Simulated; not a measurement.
# RbMg2Sb2, PBEsol: a self-consistent calculation at fixed positions

Program: an electronic-structure code (development build), plane waves with its own PAW datasets. The cell is a known structure type with other elements put in, at an estimated volume. It was generated, and needn't be a real material.

## Input

Lengths are in Å, energies in eV and positions fractional. Keys for the starting density, mixing and convergence are left out.

```yaml
crystal:
  lattice:
    - [2.397257, 4.15217, 0.0]
    - [-2.397257, 4.15217, 0.0]
    - [0.0, 0.0, 7.8767]
  atoms:
    - { symbol: Rb, position: [0.0, 0.0, 0.0] }
    - { symbol: Mg, position: [0.3333, 0.3334, 0.6342] }
    - { symbol: Mg, position: [0.6667, 0.6666, 0.3658] }
    - { symbol: Sb, position: [0.3333, 0.3334, 0.2507] }
    - { symbol: Sb, position: [0.6667, 0.6666, 0.7493] }
kpoints:
  mp_grid: { grid: [4, 4, 3], shift: [0.0, 0.0, 0.5] }
magnetization:
  spin_polarized: false
scf:
  occupations: { method: cold, width: 0.1529 }
  lower_state_search: "off"
hamiltonian:
  pseudopotentials: { kind: paw }
  xc: pbesol
basis:
  ecutwfc: 420
```

## Result

- Free energy: -19858.7113 eV per cell, -3971.7423 eV per atom (its zero depends on the PAW datasets)
- Energy extrapolated to zero smearing: -19858.7118 eV per cell
- Valence electrons: 59
- k-points at the start of the run: 17
- Spin: not polarised

Electrons near each atom are the smooth valence density's integral over a sphere (radii in Å: Rb 1.40, Mg 1.40, Sb 1.40). The spheres may overlap, only waves up to 11 Å⁻¹ are summed, and the values aren't ionic charges.

| Atom | Electrons |
|---|---|
| Rb 1 | 7.51 |
| Mg 2 | 8.83 |
| Mg 3 | 8.83 |
| Sb 4 | 13.17 |
| Sb 5 | 13.17 |

Long-wave Fourier components of the smooth valence density, as its integral over the cell times exp(-iG·r), in electrons:

| h k l | d, Å | Re | Im |
|---|---|---|---|
| 0 0 1 | 7.877 | -4.64 | 0.00 |
| 0 1 0 | 4.152 | -13.4 | 0.00 |
| 1 1 0 | 4.152 | -13.4 | 0.00 |
| 1 0 0 | 4.152 | -13.4 | 0.00 |
| 0 0 2 | 3.938 | -17.9 | 0.00 |
| 0 1 1 | 3.673 | 2.28 | 0.00 |
| 0 1 -1 | 3.673 | 18.4 | 0.00 |
| 1 1 1 | 3.673 | 18.4 | 0.00 |
| 1 1 -1 | 3.673 | 2.27 | 0.00 |
| 1 0 1 | 3.673 | 2.27 | 0.00 |
| 1 0 -1 | 3.673 | 18.4 | 0.00 |
| 0 1 2 | 2.857 | 1.47 | 0.00 |
| 0 1 -2 | 2.857 | 24.9 | 0.00 |
| 1 0 2 | 2.857 | 1.46 | 0.00 |

This state isn't known to be the ground state.
